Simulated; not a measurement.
# Zr2Pd, PBE: a self-consistent calculation at fixed positions

Program: an electronic-structure code (development build), plane waves with its own PAW datasets. The cell is strained, with displaced atoms. It was generated, and needn't be a real material.

## Input

Lengths are in Å, energies in eV and positions fractional. Keys for the starting density, mixing and convergence are left out.

```yaml
crystal:
  lattice:
    - [-0.019856, 3.344017, 0.046629]
    - [3.369298, -0.019856, 0.05141]
    - [1.5901, 1.585329, -5.721208]
  atoms:
    - { symbol: Zr, position: [0.341873, 0.36237, 0.327386] }
    - { symbol: Zr, position: [0.583244, 0.709211, 0.696735] }
    - { symbol: Pd, position: [0.970934, 0.03217, 0.009545] }
kpoints:
  mp_grid: { grid: [6, 6, 3], shift: [0.0, 0.5, 0.5] }
magnetization:
  spin_polarized: false
scf:
  occupations: { method: fermi_dirac }
  lower_state_search: "off"
hamiltonian:
  pseudopotentials: { kind: paw }
  xc: pbe
basis:
  ecutwfc: 420
```

## Result

- Free energy: -15341.7428 eV per cell, -5113.9143 eV per atom (its zero depends on the PAW datasets)
- Energy extrapolated to zero smearing: -15341.6976 eV per cell
- Valence electrons: 42
- k-points at the start of the run: 54
- Spin: not polarised

Electrons near each atom are the smooth valence density's integral over a sphere (radii in Å: Zr 1.40, Pd 1.40). The spheres may overlap, only waves up to 11 Å⁻¹ are summed, and the values aren't ionic charges.

| Atom | Electrons |
|---|---|
| Zr 1 | 9.95 |
| Zr 2 | 9.95 |
| Pd 3 | 17.28 |

Long-wave Fourier components of the smooth valence density, as the integral over the cell of the density times exp(-iG·r), in electrons:

| h k l | d, Å | Re | Im |
|---|---|---|---|
| 0 0 1 | 5.767 | 8.11 | -0.36 |
| 0 1 0 | 3.260 | 6.38 | -1.17 |
| 1 0 0 | 3.235 | 3.12 | 0.08 |
| 0 1 1 | 3.207 | 4.28 | -0.83 |
| 1 0 1 | 3.187 | 7.91 | 0.81 |
| 0 0 2 | 2.883 | 3.75 | -0.21 |
| 0 1 -1 | 2.572 | 19.5 | -2.85 |
| 1 0 -1 | 2.558 | 18.1 | 5.10 |
| 0 1 2 | 2.496 | 17.5 | -6.35 |
| 1 0 2 | 2.489 | 18.8 | 1.37 |
| 1 -1 0 | 2.388 | 15.9 | 7.10 |
| 1 1 1 | 2.358 | 17.5 | -1.27 |
| 1 1 0 | 2.214 | 6.43 | -0.19 |
| 1 -1 1 | 2.207 | 3.32 | 0.80 |

This state isn't known to be the ground state.
